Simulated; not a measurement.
# La2NiO4, r2SCAN: a self-consistent calculation at fixed positions

Program: an electronic-structure code (development build), plane waves with its own PAW datasets. The cell matches entry 2002192 of the Crystallography Open Database, at 0.983 times its volume per atom.

## Input

Lengths are in Å, energies in eV and positions fractional. Keys for the starting density, mixing and convergence are left out.

```yaml
crystal:
  lattice:
    - [-1.92340177, 1.92340177, 6.28672493]
    - [1.92340177, -1.92340177, 6.28672493]
    - [1.92340177, 1.92340177, -6.28672493]
  atoms:
    - { symbol: La, position: [0.3614, 0.3614, 0.0] }
    - { symbol: La, position: [0.6386, 0.6386, 0.0] }
    - { symbol: Ni, position: [0.0, 0.0, 0.0] }
    - { symbol: O, position: [0.5, 0.0, 0.5] }
    - { symbol: O, position: [0.0, 0.5, 0.5] }
    - { symbol: O, position: [0.177, 0.177, 0.0] }
    - { symbol: O, position: [0.823, 0.823, 0.0] }
kpoints:
  mp_grid: { grid: [5, 5, 7], shift: [0.5, 0.5, 0.5] }
magnetization:
  spin_polarized: true
scf:
  occupations: { method: fermi_dirac }
hamiltonian:
  pseudopotentials: { kind: paw }
  xc: r2scan
basis:
  ecutwfc: 500
```

## Result

- Free energy: -20659.1011 eV per cell, -2951.3002 eV per atom (its zero depends on the PAW datasets)
- Energy extrapolated to zero smearing: -20659.0934 eV per cell
- Valence electrons: 64
- k-points at the start of the run: 54
- Spin: collinear
- Total spin moment of the cell: about 1.9 μB

Electrons near each atom are the smooth valence density's integral over a sphere (radii in Å: La 1.40, Ni 1.38, O 0.95). The spheres may overlap, only waves up to 11 Å⁻¹ are summed, and the values aren't ionic charges. The spin moments are the program's own, from other spheres that don't overlap.

| Atom | Electrons | Spin moment, μB |
|---|---|---|
| La 1 | 8.22 | 0.00 |
| La 2 | 8.22 | 0.00 |
| Ni 3 | 18.26 | 1.57 |
| O 4 | 5.80 | 0.09 |
| O 5 | 5.80 | 0.09 |
| O 6 | 5.67 | 0.07 |
| O 7 | 5.67 | 0.07 |

Long-wave Fourier components of the smooth valence density, as its integral over the cell times exp(-iG·r), in electrons:

| h k l | d, Å | Re | Im |
|---|---|---|---|
| 1 1 -1 | 6.287 | 18.3 | 0.00 |
| 0 1 0 | 3.679 | 12.2 | 0.00 |
| 0 1 -1 | 3.679 | 12.2 | 0.00 |
| 1 0 0 | 3.679 | 12.2 | 0.00 |
| 1 0 -1 | 3.679 | 12.2 | 0.00 |
| 2 2 -2 | 3.143 | 12.6 | 0.00 |
| 1 2 -2 | 2.834 | 10.8 | 0.00 |
| 1 2 -1 | 2.834 | 10.8 | 0.00 |
| 2 1 -2 | 2.834 | 10.8 | 0.00 |
| 2 1 -1 | 2.834 | 10.8 | 0.00 |
| 0 0 1 | 2.720 | 19.6 | 0.00 |
| 1 -1 0 | 2.720 | 19.6 | 0.00 |
| 0 2 -1 | 2.496 | -1.51 | 0.00 |
| 1 1 0 | 2.496 | -1.51 | 0.00 |

This state isn't known to be the ground state.
